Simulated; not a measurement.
# NaF11Zr2Pd, PBE: a self-consistent calculation at fixed positions

Program: an electronic-structure code (development build), plane waves with its own PAW datasets. The cell is strained, with displaced atoms. It was generated, and needn't be a real material.

## Input

Lengths are in Å, energies in eV and positions fractional. Keys for the starting density, mixing and convergence are left out.

```yaml
crystal:
  lattice:
    - [5.638177, -1.788189, 4.626117]
    - [-0.739114, 5.42521, 0.055586]
    - [-2.283826, -1.87131, 4.762884]
  atoms:
    - { symbol: Na, position: [0.997241, 0.005212, 0.005328] }
    - { symbol: F, position: [0.347945, 0.742151, 0.273529] }
    - { symbol: F, position: [0.648464, 0.262856, 0.731204] }
    - { symbol: F, position: [0.490535, 0.494934, 0.50417] }
    - { symbol: F, position: [0.690943, 0.190384, 0.213987] }
    - { symbol: F, position: [0.30014, 0.79211, 0.767034] }
    - { symbol: Zr, position: [0.247026, 0.504395, 0.494906] }
    - { symbol: Zr, position: [0.760443, 0.507702, 0.511409] }
    - { symbol: Pd, position: [0.497711, 0.990678, 0.994843] }
    - { symbol: F, position: [0.004152, 0.337453, 0.331788] }
    - { symbol: F, position: [0.995545, 0.661143, 0.658921] }
    - { symbol: F, position: [0.300137, 0.219423, 0.206997] }
    - { symbol: F, position: [0.700107, 0.780839, 0.793716] }
    - { symbol: F, position: [0.109357, 0.273198, 0.728273] }
    - { symbol: F, position: [0.882357, 0.721923, 0.26842] }
kpoints:
  mp_grid: { grid: [3, 4, 4], shift: [0.5, 0.5, 0.5] }
magnetization:
  spin_polarized: false
scf:
  occupations: { method: fermi_dirac }
  lower_state_search: "off"
hamiltonian:
  pseudopotentials: { kind: paw }
  xc: pbe
basis:
  ecutwfc: 420
```

## Result

- Free energy: -25731.8814 eV per cell, -1715.4588 eV per atom (its zero depends on the PAW datasets)
- Energy extrapolated to zero smearing: -25731.7701 eV per cell
- Valence electrons: 128
- k-points at the start of the run: 24
- Spin: not polarised

Electrons near each atom are the smooth valence density's integral over a sphere (radii in Å: Na 1.40, F 0.96, Zr 1.40, Pd 1.40). The spheres may overlap, only waves up to 11 Å⁻¹ are summed, and the values aren't ionic charges.

| Atom | Electrons |
|---|---|
| Na 1 | 8.40 |
| F 2 | 6.81 |
| F 3 | 6.79 |
| F 4 | 6.89 |
| F 5 | 6.74 |
| F 6 | 6.80 |
| Zr 7 | 11.38 |
| Zr 8 | 11.08 |
| Pd 9 | 17.19 |
| F 10 | 6.79 |
| F 11 | 6.81 |
| F 12 | 6.77 |
| F 13 | 6.79 |
| F 14 | 6.78 |
| F 15 | 6.79 |

Long-wave Fourier components of the smooth valence density, as its integral over the cell times exp(-iG·r), in electrons:

| h k l | d, Å | Re | Im |
|---|---|---|---|
| 1 0 0 | 6.897 | -6.66 | -0.47 |
| 0 0 1 | 5.256 | -5.68 | 0.66 |
| 0 1 0 | 5.075 | -4.36 | 1.16 |
| 1 -1 0 | 4.755 | -12.4 | 1.42 |
| 1 0 1 | 4.737 | -13.0 | 0.60 |
| 1 -1 1 | 4.315 | -6.56 | 0.39 |
| 0 1 -1 | 4.050 | 55.2 | 0.06 |
| 1 0 -1 | 3.783 | -6.14 | 1.84 |
| 1 1 0 | 3.640 | -8.83 | -0.13 |
| 2 0 0 | 3.448 | 3.44 | 1.47 |
| 2 -1 1 | 3.362 | 0.47 | 0.56 |
| 0 1 1 | 3.351 | 35.4 | -1.44 |
| 2 -1 0 | 3.303 | 38.7 | 0.33 |
| 2 0 1 | 3.245 | 37.2 | -1.03 |

This state isn't known to be the ground state.
